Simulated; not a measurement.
# Y2In4S8As, PBE: a self-consistent calculation at fixed positions

Program: an electronic-structure code (development build), plane waves with its own PAW datasets. The cell is a crystal's, with a point defect. It was generated, and needn't be a real material.

## Input

Lengths are in Å, energies in eV and positions fractional. Keys for the starting density, mixing and convergence are left out.

```yaml
crystal:
  lattice:
    - [0.16322, 5.353411, 5.382725]
    - [5.495795, 0.038817, 5.507128]
    - [5.432776, 5.414795, 0.101837]
  atoms:
    - { symbol: "Y", position: [0.002529, 0.994581, 0.003281] }
    - { symbol: "Y", position: [0.259769, 0.242502, 0.249844] }
    - { symbol: In, position: [0.617837, 0.613899, 0.636089] }
    - { symbol: In, position: [0.11347, 0.638374, 0.61658] }
    - { symbol: In, position: [0.61367, 0.623235, 0.145113] }
    - { symbol: In, position: [0.618665, 0.126077, 0.632675] }
    - { symbol: S, position: [0.39278, 0.382745, 0.385439] }
    - { symbol: S, position: [0.421849, 0.842164, 0.872912] }
    - { symbol: S, position: [0.385534, 0.393736, 0.818935] }
    - { symbol: S, position: [0.863366, 0.426571, 0.864885] }
    - { symbol: S, position: [0.821121, 0.384661, 0.397959] }
    - { symbol: S, position: [0.863565, 0.849589, 0.86832] }
    - { symbol: S, position: [0.396544, 0.804772, 0.406427] }
    - { symbol: S, position: [0.860114, 0.872277, 0.427247] }
    - { symbol: As, position: [0.605292, 0.107447, 0.337754] }
kpoints:
  mp_grid: { grid: [3, 3, 3], shift: [0.0, 0.5, 0.5] }
magnetization:
  spin_polarized: true
scf:
  occupations: { method: fermi_dirac, width: 0.045 }
hamiltonian:
  pseudopotentials: { kind: paw }
  xc: pbe
total_charge: 1
basis:
  ecutwfc: 420
```

## Result

- Free energy: -42175.1181 eV per cell, -2811.6745 eV per atom (its zero depends on the PAW datasets)
- Energy extrapolated to zero smearing: -42175.1038 eV per cell
- Valence electrons: 136
- k-points at the start of the run: 14
- Spin: collinear, with every site's spin moment under 0.01 μB

Electrons near each atom are the smooth valence density's integral over a sphere (radii in Å: Y 1.40, In 1.40, S 1.32, As 1.40). The spheres may overlap, only waves up to 11 Å⁻¹ are summed, and the values aren't ionic charges.

| Atom | Electrons |
|---|---|
| Y 1 | 8.93 |
| Y 2 | 8.96 |
| In 3 | 11.59 |
| In 4 | 11.73 |
| In 5 | 11.66 |
| In 6 | 11.76 |
| S 7 | 5.90 |
| S 8 | 5.48 |
| S 9 | 5.51 |
| S 10 | 5.43 |
| S 11 | 5.50 |
| S 12 | 5.45 |
| S 13 | 5.55 |
| S 14 | 5.90 |
| As 15 | 15.30 |

Long-wave Fourier components of the smooth valence density, as its integral over the cell times exp(-iG·r), in electrons:

| h k l | d, Å | Re | Im |
|---|---|---|---|
| 1 1 1 | 6.329 | 0.65 | -15.5 |
| 0 1 0 | 6.268 | -1.00 | 3.26 |
| 0 0 1 | 6.172 | -18.5 | -0.93 |
| 1 0 0 | 6.078 | -22.8 | 18.4 |
| 1 1 0 | 5.390 | -0.04 | 13.3 |
| 0 1 1 | 5.378 | -11.7 | -4.54 |
| 1 0 1 | 5.364 | 12.1 | 4.97 |
| 1 2 1 | 3.890 | 21.4 | -11.3 |
| 1 1 2 | 3.834 | 5.99 | -6.84 |
| 0 1 -1 | 3.811 | 16.1 | 11.7 |
| 2 1 1 | 3.793 | 7.66 | 6.46 |
| 1 -1 0 | 3.763 | 2.88 | -1.88 |
| 1 0 -1 | 3.730 | 13.0 | -12.1 |
| 1 2 2 | 3.297 | 3.54 | -16.0 |

This state isn't known to be the ground state.
